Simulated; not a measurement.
# Mg2Cu4O6, LDA: a self-consistent calculation at fixed positions

Program: an electronic-structure code (development build), plane waves with its own PAW datasets. The cell is strained, with displaced atoms. It was generated, and needn't be a real material.

## Input

Lengths are in Å, energies in eV and positions fractional. Keys for the starting density, mixing and convergence are left out.

```yaml
crystal:
  lattice:
    - [4.062022, 0.051802, 0.033294]
    - [0.121088, 9.514089, 0.03364]
    - [0.026552, 0.011477, 3.305422]
  atoms:
    - { symbol: Mg, position: [0.223664, 0.251261, 0.346227] }
    - { symbol: Mg, position: [0.825054, 0.73989, 0.617591] }
    - { symbol: Cu, position: [0.786092, 0.073464, 0.787605] }
    - { symbol: Cu, position: [0.718527, 0.410162, 0.828194] }
    - { symbol: Cu, position: [0.243221, 0.909022, 0.11751] }
    - { symbol: Cu, position: [0.28095, 0.593784, 0.221935] }
    - { symbol: O, position: [0.756363, 0.263576, 0.430764] }
    - { symbol: O, position: [0.25769, 0.707784, 0.574524] }
    - { symbol: O, position: [0.241221, 0.093908, 0.846224] }
    - { symbol: O, position: [0.252885, 0.39173, 0.825033] }
    - { symbol: O, position: [0.749474, 0.916054, 0.132845] }
    - { symbol: O, position: [0.737554, 0.601258, 0.147415] }
kpoints:
  mp_grid: { grid: [5, 2, 5], shift: [0.5, 0.5, 0.0] }
magnetization:
  spin_polarized: false
scf:
  occupations: { method: cold, width: 0.2908 }
  lower_state_search: "off"
hamiltonian:
  pseudopotentials: { kind: paw }
  xc: lda
basis:
  ecutwfc: 420
```

## Result

- Free energy: -33354.4912 eV per cell, -2779.5409 eV per atom (its zero depends on the PAW datasets)
- Energy extrapolated to zero smearing: -33354.4887 eV per cell
- Valence electrons: 132
- k-points at the start of the run: 25
- Spin: not polarised

Electrons near each atom are the smooth valence density's integral over a sphere (radii in Å: Mg 1.40, Cu 1.40, O 0.95). The spheres may overlap, only waves up to 11 Å⁻¹ are summed, and the values aren't ionic charges.

| Atom | Electrons |
|---|---|
| Mg 1 | 9.62 |
| Mg 2 | 9.81 |
| Cu 3 | 18.94 |
| Cu 4 | 18.85 |
| Cu 5 | 18.66 |
| Cu 6 | 19.78 |
| O 7 | 5.62 |
| O 8 | 5.85 |
| O 9 | 5.62 |
| O 10 | 5.60 |
| O 11 | 5.61 |
| O 12 | 5.62 |

Long-wave Fourier components of the smooth valence density, as its integral over the cell times exp(-iG·r), in electrons:

| h k l | d, Å | Re | Im |
|---|---|---|---|
| 0 1 0 | 9.512 | -0.95 | 1.39 |
| 0 2 0 | 4.756 | 11.4 | -1.35 |
| 1 0 0 | 4.061 | 2.74 | -1.24 |
| 1 1 0 | 3.769 | 25.4 | 1.05 |
| 1 -1 0 | 3.701 | -6.76 | 0.59 |
| 0 0 1 | 3.305 | 17.0 | 2.81 |
| 0 3 0 | 3.171 | 14.1 | 1.63 |
| 0 1 1 | 3.128 | 27.6 | 6.32 |
| 1 2 0 | 3.128 | -7.55 | 2.02 |
| 0 1 -1 | 3.115 | -13.4 | -3.37 |
| 1 -2 0 | 3.050 | -1.56 | 6.57 |
| 0 2 1 | 2.723 | 25.6 | 16.9 |
| 0 2 -1 | 2.705 | 32.2 | 6.89 |
| 1 0 1 | 2.584 | -42.8 | 1.47 |

This state isn't known to be the ground state.
